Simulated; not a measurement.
# Be2Li2P2, revPBE: a self-consistent calculation at fixed positions

Program: an electronic-structure code (development build), plane waves with its own PAW datasets. The cell is strained, with displaced atoms. It was generated, and needn't be a real material.

## Input

Lengths are in Å, energies in eV and positions fractional. Keys for the starting density, mixing and convergence are left out.

```yaml
crystal:
  lattice:
    - [3.576156, -0.003655, -0.00302]
    - [-0.003655, 3.532119, 0.007202]
    - [-0.005036, 0.012011, 5.966122]
  atoms:
    - { symbol: Be, position: [0.999001, 0.006996, 0.00424] }
    - { symbol: Be, position: [0.515084, 0.509071, 0.998875] }
    - { symbol: Li, position: [0.496223, 0.000534, 0.656007] }
    - { symbol: Li, position: [0.001278, 0.488294, 0.339365] }
    - { symbol: P, position: [0.495971, 0.008583, 0.221111] }
    - { symbol: P, position: [0.006524, 0.499851, 0.787491] }
kpoints:
  mp_grid: { grid: [5, 5, 3], shift: [0.0, 0.5, 0.0] }
magnetization:
  spin_polarized: false
scf:
  occupations: { method: fermi_dirac }
  lower_state_search: "off"
hamiltonian:
  pseudopotentials: { kind: paw }
  xc: revpbe
basis:
  ecutwfc: 420
```

## Result

- Free energy: -2116.8687 eV per cell, -352.8114 eV per atom (its zero depends on the PAW datasets)
- Energy extrapolated to zero smearing: -2116.8686 eV per cell
- Valence electrons: 20
- k-points at the start of the run: 38
- Spin: not polarised

Electrons near each atom are the smooth valence density's integral over a sphere (radii in Å: Be 1.31, Li 1.40, P 1.39). The spheres may overlap, only waves up to 11 Å⁻¹ are summed, and the values aren't ionic charges.

| Atom | Electrons |
|---|---|
| Be 1 | 2.36 |
| Be 2 | 2.36 |
| Li 3 | 2.82 |
| Li 4 | 2.84 |
| P 5 | 4.83 |
| P 6 | 4.85 |

Long-wave Fourier components of the smooth valence density, as the integral over the cell of the density times exp(-iG·r), in electrons:

| h k l | d, Å | Re | Im |
|---|---|---|---|
| 0 0 1 | 5.966 | 1.82 | -0.12 |
| 1 0 0 | 3.576 | 0.01 | -0.14 |
| 0 1 0 | 3.532 | 0.00 | -0.29 |
| 1 0 -1 | 3.070 | 0.10 | -0.61 |
| 1 0 1 | 3.065 | 0.21 | 0.73 |
| 0 1 1 | 3.045 | -0.37 | -0.59 |
| 0 1 -1 | 3.034 | 0.07 | 0.69 |
| 0 0 2 | 2.983 | -3.71 | 0.12 |
| 1 -1 0 | 2.516 | -4.95 | 0.05 |
| 1 1 0 | 2.510 | -4.95 | -0.14 |
| 1 -1 -1 | 2.321 | 1.82 | -0.07 |
| 1 1 1 | 2.315 | 1.79 | 0.06 |
| 1 -1 1 | 2.315 | 1.91 | -0.02 |
| 1 1 -1 | 2.312 | 1.92 | 0.01 |

This state isn't known to be the ground state.
